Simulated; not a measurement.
# Pd3O3Cu2B4H4, r2SCAN: a self-consistent calculation at fixed positions

Program: an electronic-structure code (development build), plane waves with its own PAW datasets. The cell is a stack of two films. It was generated, and needn't be a real material.

## Input

Lengths are in Å, energies in eV and positions fractional. Keys for the starting density, mixing and convergence are left out.

```yaml
crystal:
  lattice:
    - [2.914174, 0.021067, 0.051765]
    - [-0.037035, -5.312426, -0.132997]
    - [0.26639, 0.389328, 15.132363]
  atoms:
    - { symbol: Pd, position: [0.03884, 0.075414, 0.150222] }
    - { symbol: Pd, position: [0.046399, 0.06254, 0.356406] }
    - { symbol: Pd, position: [0.03778, 0.070846, 0.560024] }
    - { symbol: O, position: [0.532774, 0.561082, 0.051456] }
    - { symbol: O, position: [0.52974, 0.569039, 0.255244] }
    - { symbol: O, position: [0.547156, 0.572092, 0.458273] }
    - { symbol: Cu, position: [0.212862, 0.917366, 0.751075] }
    - { symbol: Cu, position: [0.71813, 0.425171, 0.660434] }
    - { symbol: B, position: [0.734166, 0.918248, 0.830833] }
    - { symbol: B, position: [0.714061, 0.417669, 0.910247] }
    - { symbol: B, position: [0.727408, 0.980188, 0.671213] }
    - { symbol: B, position: [0.209836, 0.473638, 0.738589] }
    - { symbol: H, position: [0.711477, 0.757046, 0.865229] }
    - { symbol: H, position: [0.709292, 0.258789, 0.87704] }
    - { symbol: H, position: [0.21973, 0.979202, 0.937659] }
    - { symbol: H, position: [0.212991, 0.476073, 0.805123] }
kpoints:
  mp_grid: { grid: [6, 4, 2], shift: [0.5, 0.5, 0.0] }
magnetization:
  spin_polarized: false
scf:
  occupations: { method: methfessel_paxton, width: 0.0192 }
  lower_state_search: "off"
hamiltonian:
  pseudopotentials: { kind: paw }
  xc: r2scan
basis:
  ecutwfc: 500
```

## Result

- Free energy: -36579.6260 eV per cell, -2286.2266 eV per atom (its zero depends on the PAW datasets)
- Energy extrapolated to zero smearing: -36579.6259 eV per cell
- Valence electrons: 126
- k-points at the start of the run: 24
- Spin: not polarised

Electrons near each atom are the smooth valence density's integral over a sphere (radii in Å: Pd 1.40, O 0.95, Cu 1.40, B 1.15, H 0.66). The spheres may overlap, only waves up to 11 Å⁻¹ are summed, and the values aren't ionic charges.

| Atom | Electrons |
|---|---|
| Pd 1 | 16.71 |
| Pd 2 | 16.73 |
| Pd 3 | 17.23 |
| O 4 | 5.15 |
| O 5 | 5.12 |
| O 6 | 5.15 |
| Cu 7 | 19.49 |
| Cu 8 | 18.88 |
| B 9 | 3.20 |
| B 10 | 2.49 |
| B 11 | 2.90 |
| B 12 | 3.30 |
| H 13 | 0.94 |
| H 14 | 1.01 |
| H 15 | 0.46 |
| H 16 | 0.96 |

Long-wave Fourier components of the smooth valence density, as its integral over the cell times exp(-iG·r), in electrons:

| h k l | d, Å | Re | Im |
|---|---|---|---|
| 0 0 1 | 15.111 | -22.3 | 15.8 |
| 0 0 2 | 7.556 | -23.4 | -22.2 |
| 0 1 0 | 5.307 | 26.3 | -12.0 |
| 0 1 -1 | 5.088 | 0.17 | 16.1 |
| 0 0 3 | 5.037 | 7.78 | -14.3 |
| 0 1 1 | 4.930 | -12.4 | 1.88 |
| 0 1 -2 | 4.449 | 3.67 | -9.64 |
| 0 1 2 | 4.243 | -20.2 | -1.10 |
| 0 0 4 | 3.778 | -9.48 | 0.82 |
| 0 1 -3 | 3.749 | -29.9 | 4.86 |
| 0 1 3 | 3.565 | -6.93 | -13.8 |
| 0 1 -4 | 3.154 | -8.67 | 42.0 |
| 0 0 5 | 3.022 | -2.08 | 20.9 |
| 0 1 4 | 3.007 | -2.93 | 4.07 |

This state isn't known to be the ground state.
